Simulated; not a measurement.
# Ga2Pt2Mn2, LDA: a self-consistent calculation at fixed positions

Program: an electronic-structure code (development build), plane waves with its own PAW datasets. The cell is disordered. It was generated, and needn't be a real material.

## Input

Lengths are in Å, energies in eV and positions fractional. Keys for the starting density, mixing and convergence are left out.

```yaml
crystal:
  lattice:
    - [4.851963, -0.092481, 0.416861]
    - [0.106314, 4.502739, 0.592047]
    - [-0.28188, -1.408728, 4.286617]
  atoms:
    - { symbol: Ga, position: [0.130992, 0.235451, 0.171496] }
    - { symbol: Ga, position: [0.622117, 0.134714, 0.093506] }
    - { symbol: Pt, position: [0.89678, 0.847037, 0.412457] }
    - { symbol: Pt, position: [0.985073, 0.425029, 0.713466] }
    - { symbol: Mn, position: [0.479129, 0.59839, 0.891811] }
    - { symbol: Mn, position: [0.390878, 0.028998, 0.579948] }
kpoints:
  mp_grid: { grid: [4, 4, 4], shift: [0.5, 0.0, 0.5] }
magnetization:
  spin_polarized: false
scf:
  occupations: { method: cold, width: 0.0205 }
  lower_state_search: "off"
hamiltonian:
  pseudopotentials: { kind: paw }
  xc: lda
basis:
  ecutwfc: 420
```

## Result

- Free energy: -39583.4345 eV per cell, -6597.2391 eV per atom (its zero depends on the PAW datasets)
- Energy extrapolated to zero smearing: -39583.4344 eV per cell
- Valence electrons: 92
- k-points at the start of the run: 32
- Spin: not polarised

Electrons near each atom are the smooth valence density's integral over a sphere (radii in Å: Ga 1.40, Pt 1.40, Mn 1.40). The spheres may overlap, only waves up to 11 Å⁻¹ are summed, and the values aren't ionic charges.

| Atom | Electrons |
|---|---|
| Ga 1 | 12.41 |
| Ga 2 | 12.36 |
| Pt 3 | 17.04 |
| Pt 4 | 17.09 |
| Mn 5 | 14.34 |
| Mn 6 | 14.51 |

Long-wave Fourier components of the smooth valence density, as the integral over the cell of the density times exp(-iG·r), in electrons:

| h k l | d, Å | Re | Im |
|---|---|---|---|
| 1 0 0 | 4.868 | 3.18 | 0.00 |
| 0 1 0 | 4.462 | 5.74 | -8.63 |
| 0 0 1 | 4.440 | -2.45 | 4.82 |
| 0 1 -1 | 3.491 | -9.49 | 8.03 |
| 1 0 1 | 3.328 | -9.93 | -5.47 |
| 1 1 0 | 3.324 | -16.3 | -2.47 |
| 1 -1 0 | 3.256 | -0.69 | 4.83 |
| 1 0 -1 | 3.235 | -18.4 | 7.22 |
| 0 1 1 | 2.888 | -18.0 | -26.3 |
| 1 -1 1 | 2.845 | -0.44 | 1.52 |
| 1 1 -1 | 2.829 | -0.70 | -0.72 |
| 1 1 1 | 2.519 | 26.4 | -3.40 |
| 1 -1 -1 | 2.450 | 2.44 | 26.0 |
| 2 0 0 | 2.434 | 20.9 | 4.97 |

This state isn't known to be the ground state. Spin polarisation was switched off, and a magnetic state may lie much lower.
